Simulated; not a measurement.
# SrGaHSi, PBEsol: a self-consistent calculation at fixed positions

Program: an electronic-structure code (development build), plane waves with its own PAW datasets. The cell is a slab in vacuum. It was generated, and needn't be a real material.

## Input

Lengths are in Å, energies in eV and positions fractional. Keys for the starting density, mixing and convergence are left out.

```yaml
crystal:
  lattice:
    - [6.63281, 0.0, 0.0]
    - [1.447466, 3.965139, 0.0]
    - [0.0, 0.0, 18.091703]
  atoms:
    - { symbol: Sr, position: [0.182749, 0.18527, 0.50663238] }
    - { symbol: Ga, position: [0.799922, 0.889616, 0.53017137] }
    - { symbol: H, position: [0.000749, 0.794569, 0.46982863] }
    - { symbol: Si, position: [0.588371, 0.504036, 0.49372436] }
kpoints:
  mp_grid: { grid: [3, 5, 1], shift: [0.5, 0.5, 0.0] }
magnetization:
  spin_polarized: false
scf:
  occupations: { method: fermi_dirac, width: 0.0335 }
  lower_state_search: "off"
hamiltonian:
  pseudopotentials: { kind: paw }
  xc: pbesol
efield:
  axis: 3
  dipole_correction: true
basis:
  ecutwfc: 420
```

## Result

- Free energy: -7871.4533 eV per cell, -1967.8633 eV per atom (its zero depends on the PAW datasets)
- Energy extrapolated to zero smearing: -7871.4528 eV per cell
- Valence electrons: 28
- k-points at the start of the run: 8
- Spin: not polarised

Electrons near each atom are the smooth valence density's integral over a sphere (radii in Å: Sr 1.40, Ga 1.40, H 0.66, Si 1.40). The spheres may overlap, only waves up to 11 Å⁻¹ are summed, and the values aren't ionic charges.

| Atom | Electrons |
|---|---|
| Sr 1 | 7.99 |
| Ga 2 | 12.06 |
| H 3 | 0.66 |
| Si 4 | 2.99 |

Long-wave Fourier components of the smooth valence density, as the integral over the cell of the density times exp(-iG·r), in electrons:

| h k l | d, Å | Re | Im |
|---|---|---|---|
| 0 0 1 | 18.092 | -27.2 | 2.49 |
| 0 0 2 | 9.046 | 24.8 | -4.69 |
| 1 0 0 | 6.231 | 5.15 | 5.81 |
| 0 0 3 | 6.031 | -21.4 | 6.42 |
| 1 0 1 | 5.891 | -6.78 | -4.83 |
| 1 0 -1 | 5.891 | -3.31 | -6.26 |
| 1 0 2 | 5.131 | 8.06 | 3.45 |
| 1 0 -2 | 5.131 | 1.45 | 6.14 |
| 0 0 4 | 4.523 | 17.6 | -7.62 |
| 1 0 3 | 4.333 | -8.88 | -1.88 |
| 1 0 -3 | 4.333 | 0.28 | -5.55 |
| 1 1 0 | 4.029 | -5.95 | 5.02 |
| 0 1 0 | 3.965 | 8.58 | 2.12 |
| 1 1 1 | 3.933 | 4.36 | -5.81 |

This state isn't known to be the ground state.
